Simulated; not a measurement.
# O2Nd2F2, PBE +U with spin-orbit coupling: a self-consistent calculation at fixed positions

Program: an electronic-structure code (development build), plane waves with its own PAW datasets. The cell matches entry 1531113 of the Crystallography Open Database, at 1.028 times its volume per atom.

## Input

Lengths are in Å, energies in eV and positions fractional. Keys for the starting density, mixing and convergence are left out.

```yaml
crystal:
  lattice:
    - [1.993475, 3.452791, 0.0]
    - [-1.993475, 3.452791, 0.0]
    - [0.0, -2.301861, 6.603707]
  atoms:
    - { symbol: O, position: [0.1218, 0.1218, 0.3654] }
    - { symbol: O, position: [0.8782, 0.8782, 0.6346] }
    - { symbol: Nd, position: [0.2424, 0.2424, 0.7272], spin: 3, spin_axis: [1.0, 0.0, 0.0] }
    - { symbol: Nd, position: [0.7576, 0.7576, 0.2728], spin: 3, spin_axis: [-0.5, 0.86602, 0.0] }
    - { symbol: F, position: [0.3701, 0.3701, 0.1103] }
    - { symbol: F, position: [0.6299, 0.6299, 0.8897] }
kpoints:
  mp_grid: { grid: [5, 5, 3], shift: [0.5, 0.5, 0.0] }
magnetization:
  noncollinear: true
  spin_orbit: true
scf:
  occupations: { method: methfessel_paxton, width: 0.0805 }
hamiltonian:
  pseudopotentials: { kind: paw_fr }
  xc: pbe
  hubbard:
    projectors: all-electron-ortho-atomic
    sites: [{ species: Nd, l: f, u_eff: 7.01 }]
basis:
  ecutwfc: 420
```

## Result

- Free energy: -17438.0809 eV per cell, -2906.3468 eV per atom (its zero depends on the PAW datasets)
- Energy extrapolated to zero smearing: -17438.0809 eV per cell
- Valence electrons: 54
- k-points at the start of the run: 75
- Spin: spinor wavefunctions
- Total spin moment of the cell: about (0.6, 0.7, 0.0) μB

Electrons near each atom are the smooth valence density's integral over a sphere (radii in Å: O 0.95, Nd 1.40, F 0.96). The spheres may overlap, only waves up to 11 Å⁻¹ are summed, and the values aren't ionic charges. The spin moments are the program's own, under a smooth weight round each atom that overlaps its neighbours', so an atom can show some of a neighbour's spin and they needn't add up to the total.

| Atom | Electrons | Spin moment (x, y, z), μB |
|---|---|---|
| O 1 | 5.70 | -0.01, 0.02, 0.00 |
| O 2 | 5.70 | 0.02, -0.01, 0.00 |
| Nd 3 | 11.44 | 2.27, -1.43, 0.04 |
| Nd 4 | 11.44 | -1.68, 2.09, -0.01 |
| F 5 | 6.73 | -0.01, 0.01, 0.00 |
| F 6 | 6.73 | 0.01, -0.01, 0.00 |

Eigenvalues of the Hubbard occupation matrices (spin and orbital together):

- Nd 3 4f: 0.01 0.01 0.01 0.01 0.01 0.01 0.01 0.01 0.01 0.02 0.03 0.99 0.99 0.99
- Nd 4 4f: 0.01 0.01 0.01 0.01 0.01 0.01 0.01 0.01 0.01 0.02 0.03 0.99 0.99 0.99

Long-wave Fourier components of the smooth valence density, as its integral over the cell times exp(-iG·r), in electrons:

| h k l | d, Å | Re | Im |
|---|---|---|---|
| 0 0 1 | 6.604 | -0.66 | 0.00 |
| 0 1 0 | 3.401 | -0.12 | 0.00 |
| 1 0 0 | 3.401 | -0.12 | 0.00 |
| 1 1 -1 | 3.401 | -0.12 | 0.00 |
| 0 0 2 | 3.302 | -13.1 | 0.00 |
| 0 1 -1 | 3.260 | -14.7 | 0.00 |
| 1 0 -1 | 3.260 | -14.7 | 0.00 |
| 1 1 0 | 3.260 | -14.7 | 0.00 |
| 0 1 1 | 2.832 | -7.55 | 0.00 |
| 1 0 1 | 2.832 | -7.55 | 0.00 |
| 1 1 -2 | 2.832 | -7.55 | 0.00 |
| 0 1 -2 | 2.603 | 2.14 | 0.00 |
| 1 0 -2 | 2.603 | 2.14 | 0.00 |
| 1 1 1 | 2.603 | 2.14 | 0.00 |

This state isn't known to be the ground state. An open f shell has many self-consistent states, and a run often ends in a higher one.
